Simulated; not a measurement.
# NaHF2, r2SCAN: a self-consistent calculation at fixed positions

Program: an electronic-structure code (development build), plane waves with its own PAW datasets. The cell is disordered. It was generated, and needn't be a real material.

## Input

Lengths are in Å, energies in eV and positions fractional. Keys for the starting density, mixing and convergence are left out.

```yaml
crystal:
  lattice:
    - [3.508862, 0.151912, 0.012486]
    - [0.075082, 3.887546, 0.083354]
    - [0.153821, -0.041405, 3.673556]
  atoms:
    - { symbol: Na, position: [0.097743, 0.891524, 0.690608] }
    - { symbol: H, position: [0.581329, 0.343413, 0.880769] }
    - { symbol: F, position: [0.009027, 0.418693, 0.179374] }
    - { symbol: F, position: [0.607427, 0.065364, 0.208924] }
kpoints:
  mp_grid: { grid: [5, 5, 5], shift: [0.5, 0.5, 0.0] }
magnetization:
  spin_polarized: false
scf:
  occupations: { method: fermi_dirac }
  lower_state_search: "off"
hamiltonian:
  pseudopotentials: { kind: paw }
  xc: r2scan
basis:
  ecutwfc: 500
```

## Result

- Free energy: -3122.0281 eV per cell, -780.5070 eV per atom (its zero depends on the PAW datasets)
- Energy extrapolated to zero smearing: -3122.0251 eV per cell
- Valence electrons: 24
- k-points at the start of the run: 63
- Spin: not polarised

Electrons near each atom are the smooth valence density's integral over a sphere (radii in Å: Na 1.40, H 0.66, F 0.96). The spheres may overlap, only waves up to 11 Å⁻¹ are summed, and the values aren't ionic charges.

| Atom | Electrons |
|---|---|
| Na 1 | 8.16 |
| H 2 | 0.33 |
| F 3 | 6.62 |
| F 4 | 6.61 |

Long-wave Fourier components of the smooth valence density, as its integral over the cell times exp(-iG·r), in electrons:

| h k l | d, Å | Re | Im |
|---|---|---|---|
| 0 1 0 | 3.881 | 5.58 | -1.31 |
| 0 0 1 | 3.673 | 2.00 | -4.41 |
| 1 0 0 | 3.502 | 6.69 | -0.51 |
| 1 1 0 | 2.684 | -0.41 | 2.89 |
| 0 1 1 | 2.679 | -10.4 | 0.73 |
| 0 1 -1 | 2.657 | 5.04 | -7.23 |
| 1 0 1 | 2.592 | 5.06 | 5.99 |
| 1 -1 0 | 2.523 | -7.20 | -2.37 |
| 1 0 -1 | 2.480 | -6.76 | -1.73 |
| 1 1 1 | 2.209 | -2.60 | 11.1 |
| 1 1 -1 | 2.128 | -5.54 | -10.6 |
| 1 -1 1 | 2.106 | 5.13 | 11.5 |
| 1 -1 -1 | 2.054 | -11.0 | -5.26 |
| 0 2 0 | 1.941 | 5.59 | 5.75 |

This state isn't known to be the ground state.
